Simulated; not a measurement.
# DySi2Co3, RPBE: a self-consistent calculation at fixed positions

Program: an electronic-structure code (development build), plane waves with its own PAW datasets. The cell is a known structure type with other elements put in, then strained and with its atoms displaced. It was generated, and needn't be a real material.

## Input

Lengths are in Å, energies in eV and positions fractional. Keys for the starting density, mixing and convergence are left out.

```yaml
crystal:
  lattice:
    - [5.437594, 0.000247, 0.016256]
    - [-2.718583, 4.75777, 0.053572]
    - [0.009738, 0.042679, 3.357027]
  atoms:
    - { symbol: Dy, position: [0.972313, 0.000724, 0.968437] }
    - { symbol: Si, position: [0.328569, 0.650194, 0.993363] }
    - { symbol: Si, position: [0.676374, 0.332792, 0.013723] }
    - { symbol: Co, position: [0.502563, 0.031307, 0.549929] }
    - { symbol: Co, position: [0.494249, 0.508642, 0.498545] }
    - { symbol: Co, position: [0.986829, 0.503848, 0.604506] }
kpoints:
  mp_grid: { grid: [4, 4, 5], shift: [0.5, 0.5, 0.5] }
magnetization:
  spin_polarized: false
scf:
  occupations: { method: fermi_dirac }
  lower_state_search: "off"
hamiltonian:
  pseudopotentials: { kind: paw }
  xc: rpbe
basis:
  ecutwfc: 420
```

## Result

- Free energy: -27286.1400 eV per cell, -4547.6900 eV per atom (its zero depends on the PAW datasets)
- Energy extrapolated to zero smearing: -27285.7039 eV per cell
- Valence electrons: 79
- k-points at the start of the run: 40
- Spin: not polarised

Electrons near each atom are the smooth valence density's integral over a sphere (radii in Å: Dy 1.40, Si 1.40, Co 1.39). The spheres may overlap, only waves up to 11 Å⁻¹ are summed, and the values aren't ionic charges.

| Atom | Electrons |
|---|---|
| Dy 1 | 17.90 |
| Si 2 | 4.03 |
| Si 3 | 4.30 |
| Co 4 | 17.04 |
| Co 5 | 17.07 |
| Co 6 | 17.26 |

Long-wave Fourier components of the smooth valence density, as its integral over the cell times exp(-iG·r), in electrons:

| h k l | d, Å | Re | Im |
|---|---|---|---|
| 0 1 0 | 4.757 | -1.70 | -1.99 |
| 1 -1 0 | 4.721 | -1.19 | 0.12 |
| 1 0 0 | 4.721 | -1.30 | 3.80 |
| 0 0 1 | 3.356 | -20.3 | 14.9 |
| 0 1 1 | 2.776 | 21.7 | -0.03 |
| 1 0 1 | 2.759 | 23.8 | 7.62 |
| 1 -1 -1 | 2.745 | 18.4 | 13.0 |
| 1 -2 0 | 2.739 | 1.98 | -2.75 |
| 1 1 0 | 2.739 | 1.39 | 3.70 |
| 1 -1 1 | 2.726 | 20.2 | -4.79 |
| 2 -1 0 | 2.719 | 0.64 | 2.02 |
| 1 0 -1 | 2.713 | 25.5 | -4.58 |
| 0 1 -1 | 2.710 | 20.4 | 2.56 |
| 0 2 0 | 2.378 | 42.0 | -6.10 |

This state isn't known to be the ground state.
